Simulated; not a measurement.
# Si2, HSE06: a self-consistent calculation at fixed positions

Program: an electronic-structure code (development build), plane waves with its own PAW datasets. The cell is a crystal's, with a point defect. It was generated, and needn't be a real material.

## Input

Lengths are in Å, energies in eV and positions fractional. Keys for the starting density, mixing and convergence are left out.

```yaml
crystal:
  lattice:
    - [3.709499, 0.084554, -0.000405]
    - [-1.781523, 3.10514, -0.001827]
    - [-0.000437, -0.002531, 4.002985]
  atoms:
    - { symbol: Si, position: [0.351982, 0.669409, 0.504265] }
    - { symbol: Si, position: [0.649116, 0.310216, 0.479752] }
kpoints:
  mp_grid: { grid: [4, 4, 3], shift: [0, 0, 0] }
magnetization:
  spin_polarized: false
scf:
  occupations: { method: fermi_dirac }
hamiltonian:
  pseudopotentials: { kind: paw }
  xc: hse06
basis:
  ecutwfc: 420
```

## Result

The hybrid ran on the mesh above. Its free energy and density were then corrected to a 6×6×5 mesh, by adding the change that a PBE run showed between the two meshes.

- Free energy: -1270.4109 eV per cell, -635.2055 eV per atom (its zero depends on the PAW datasets)
- Valence electrons: 8
- k-points at the start of the run: 26
- Spin: not polarised

Electrons near each atom are the smooth valence density's integral over a sphere (radii in Å: Si 1.40). The spheres may overlap, only waves up to 11 Å⁻¹ are summed, and the values aren't ionic charges.

| Atom | Electrons |
|---|---|
| Si 1 | 3.90 |
| Si 2 | 3.90 |

Long-wave Fourier components of the smooth valence density, as its integral over the cell times exp(-iG·r), in electrons:

| h k l | d, Å | Re | Im |
|---|---|---|---|
| 0 0 1 | 4.003 | -3.86 | -0.19 |
| 1 0 0 | 3.260 | -1.69 | 0.01 |
| 0 1 0 | 3.145 | -1.03 | -0.07 |
| 1 -1 0 | 3.131 | -1.13 | 0.08 |
| 1 0 -1 | 2.529 | 0.73 | -0.04 |
| 1 0 1 | 2.527 | 0.84 | 0.04 |
| 0 1 -1 | 2.474 | 0.55 | 0.01 |
| 0 1 1 | 2.471 | 0.44 | 0.05 |
| 1 -1 1 | 2.467 | 0.49 | -0.01 |
| 1 -1 -1 | 2.466 | 0.59 | -0.07 |
| 0 0 2 | 2.002 | 0.40 | 0.04 |
| 1 1 0 | 1.862 | -0.33 | -0.02 |
| 2 -1 0 | 1.853 | -0.31 | 0.02 |
| 1 -2 0 | 1.790 | -0.50 | 0.07 |

This state isn't known to be the ground state.
